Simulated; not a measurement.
# Ho4Si8Ir4, r2SCAN: a self-consistent calculation at fixed positions

Program: an electronic-structure code (development build), plane waves with its own PAW datasets. The cell is a known structure type with other elements put in, at an estimated volume. It was generated, and needn't be a real material.

## Input

Lengths are in Å, energies in eV and positions fractional. Keys for the starting density, mixing and convergence are left out.

```yaml
crystal:
  lattice:
    - [0.0, 0.0, 8.665631]
    - [4.169573, 0.0, 0.0]
    - [2.084786, 7.851876, -4.332816]
  atoms:
    - { symbol: Ho, position: [0.2543, 0.0, 0.0] }
    - { symbol: Ho, position: [0.7457, 0.0, 0.0] }
    - { symbol: Si, position: [0.0866, 0.4134, 0.1732] }
    - { symbol: Si, position: [0.9134, 0.5866, 0.8268] }
    - { symbol: Si, position: [0.5768, 0.4232, 0.1536] }
    - { symbol: Si, position: [0.4232, 0.5768, 0.8464] }
    - { symbol: Ho, position: [0.7176, 0.7824, 0.4352] }
    - { symbol: Ho, position: [0.2824, 0.2176, 0.5648] }
    - { symbol: Si, position: [0.6371, 0.2059, 0.5882] }
    - { symbol: Si, position: [0.0489, 0.7941, 0.4118] }
    - { symbol: Si, position: [0.3629, 0.7941, 0.4118] }
    - { symbol: Si, position: [0.9511, 0.2059, 0.5882] }
    - { symbol: Ir, position: [0.3761, 0.3554, 0.2892] }
    - { symbol: Ir, position: [0.0869, 0.6446, 0.7108] }
    - { symbol: Ir, position: [0.6239, 0.6446, 0.7108] }
    - { symbol: Ir, position: [0.9131, 0.3554, 0.2892] }
kpoints:
  mp_grid: { grid: [3, 5, 3], shift: [0.0, 0.0, 0.0] }
magnetization:
  spin_polarized: false
scf:
  occupations: { method: cold, width: 0.0809 }
hamiltonian:
  pseudopotentials: { kind: paw }
  xc: r2scan
basis:
  ecutwfc: 500
```

## Result

- Free energy: -98231.5682 eV per cell, -6139.4730 eV per atom (its zero depends on the PAW datasets)
- Energy extrapolated to zero smearing: -98231.5284 eV per cell
- Valence electrons: 184
- k-points at the start of the run: 23 (the crystal's symmetry wasn't imposed)
- Spin: not polarised

Electrons near each atom are the smooth valence density's integral over a sphere (radii in Å: Ho 1.40, Si 1.40, Ir 1.40). The spheres may overlap, only waves up to 11 Å⁻¹ are summed, and the values aren't ionic charges.

| Atom | Electrons |
|---|---|
| Ho 1 | 18.84 |
| Ho 2 | 18.84 |
| Si 3 | 3.95 |
| Si 4 | 3.95 |
| Si 5 | 3.43 |
| Si 6 | 3.43 |
| Ho 7 | 19.14 |
| Ho 8 | 19.14 |
| Si 9 | 3.79 |
| Si 10 | 3.79 |
| Si 11 | 3.79 |
| Si 12 | 3.79 |
| Ir 13 | 16.46 |
| Ir 14 | 16.46 |
| Ir 15 | 16.46 |
| Ir 16 | 16.46 |

Long-wave Fourier components of the smooth valence density, as its integral over the cell times exp(-iG·r), in electrons:

| h k l | d, Å | Re | Im |
|---|---|---|---|
| 0 0 1 | 7.852 | -16.6 | 0.00 |
| 1 0 -1 | 7.587 | -2.65 | 0.00 |
| 1 0 0 | 7.587 | -2.65 | 0.00 |
| 1 0 -2 | 4.481 | 8.11 | 0.00 |
| 1 0 1 | 4.481 | 8.11 | 0.00 |
| 2 0 -1 | 4.333 | -45.4 | 0.00 |
| 0 1 0 | 4.030 | 2.65 | -0.01 |
| 0 1 1 | 4.030 | 2.65 | -0.01 |
| 0 0 2 | 3.926 | 9.71 | 0.00 |
| 2 0 -2 | 3.794 | -42.2 | 0.00 |
| 2 0 0 | 3.794 | -42.2 | 0.00 |
| 1 -1 -1 | 3.757 | -33.6 | -0.02 |
| 1 1 0 | 3.757 | -33.6 | 0.02 |
| 1 1 -1 | 3.389 | 24.9 | -0.02 |

This state isn't known to be the ground state.
